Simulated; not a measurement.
# Se3O6Gd6, PBE: a self-consistent calculation at fixed positions

Program: an electronic-structure code (development build), plane waves with its own PAW datasets. The cell is a slab in vacuum. It was generated, and needn't be a real material.

## Input

Lengths are in Å, energies in eV and positions fractional. Keys for the starting density, mixing and convergence are left out.

```yaml
crystal:
  lattice:
    - [6.803905, 0.0, 0.0]
    - [0.083338, -6.955516, 0.0]
    - [0.0, 0.0, 21.37145242]
  atoms:
    - { symbol: Se, position: [0.253601, 0.962264, 0.4083424] }
    - { symbol: Se, position: [0.763111, 0.999705, 0.50583578] }
    - { symbol: Se, position: [0.274143, 0.039431, 0.60227317] }
    - { symbol: O, position: [0.607768, 0.630773, 0.41116849] }
    - { symbol: O, position: [0.091199, 0.650023, 0.50137548] }
    - { symbol: O, position: [0.587806, 0.621912, 0.58537487] }
    - { symbol: O, position: [0.898128, 0.365236, 0.40831201] }
    - { symbol: O, position: [0.420699, 0.342919, 0.50537151] }
    - { symbol: O, position: [0.918597, 0.377437, 0.58655494] }
    - { symbol: Gd, position: [0.619058, 0.297268, 0.39772683] }
    - { symbol: Gd, position: [0.09088, 0.265859, 0.50809547] }
    - { symbol: Gd, position: [0.58027, 0.281319, 0.58279442] }
    - { symbol: Gd, position: [0.915529, 0.706256, 0.41341298] }
    - { symbol: Gd, position: [0.406652, 0.709116, 0.50048494] }
    - { symbol: Gd, position: [0.950208, 0.71884, 0.58812752] }
kpoints:
  mp_grid: { grid: [3, 3, 1], shift: [0.0, 0.0, 0.0] }
magnetization:
  spin_polarized: false
scf:
  occupations: { method: fermi_dirac }
  lower_state_search: "off"
hamiltonian:
  pseudopotentials: { kind: paw }
  xc: pbe
efield:
  axis: 3
  dipole_correction: true
basis:
  ecutwfc: 420
```

## Result

- Free energy: -75783.5653 eV per cell, -5052.2377 eV per atom (its zero depends on the PAW datasets)
- Energy extrapolated to zero smearing: -75781.1693 eV per cell
- Valence electrons: 192
- k-points at the start of the run: 5
- Spin: not polarised

Electrons near each atom are the smooth valence density's integral over a sphere (radii in Å: Se 1.40, O 0.95, Gd 1.40). The spheres may overlap, only waves up to 11 Å⁻¹ are summed, and the values aren't ionic charges.

| Atom | Electrons |
|---|---|
| Se 1 | 14.97 |
| Se 2 | 15.12 |
| Se 3 | 15.03 |
| O 4 | 5.60 |
| O 5 | 5.71 |
| O 6 | 5.54 |
| O 7 | 5.66 |
| O 8 | 5.67 |
| O 9 | 5.58 |
| Gd 10 | 16.03 |
| Gd 11 | 15.86 |
| Gd 12 | 16.04 |
| Gd 13 | 15.93 |
| Gd 14 | 15.88 |
| Gd 15 | 15.86 |

Long-wave Fourier components of the smooth valence density, as its integral over the cell times exp(-iG·r), in electrons:

| h k l | d, Å | Re | Im |
|---|---|---|---|
| 0 0 1 | 21.372 | -170 | 0.76 |
| 0 0 2 | 10.686 | 112 | -2.39 |
| 0 0 3 | 7.124 | -40.8 | 5.16 |
| 0 1 0 | 6.955 | 0.45 | -0.72 |
| 1 0 0 | 6.803 | 1.96 | 5.94 |
| 0 1 1 | 6.614 | 3.37 | 2.66 |
| 0 1 -1 | 6.614 | -3.34 | -2.82 |
| 1 0 1 | 6.483 | 3.33 | -4.30 |
| 1 0 -1 | 6.483 | -7.85 | -4.59 |
| 0 1 2 | 5.829 | -7.60 | -1.72 |
| 0 1 -2 | 5.829 | 5.80 | 5.41 |
| 1 0 2 | 5.739 | -5.01 | 0.65 |
| 1 0 -2 | 5.739 | 10.7 | -0.05 |
| 0 0 4 | 5.343 | -17.3 | -8.52 |

This state isn't known to be the ground state.
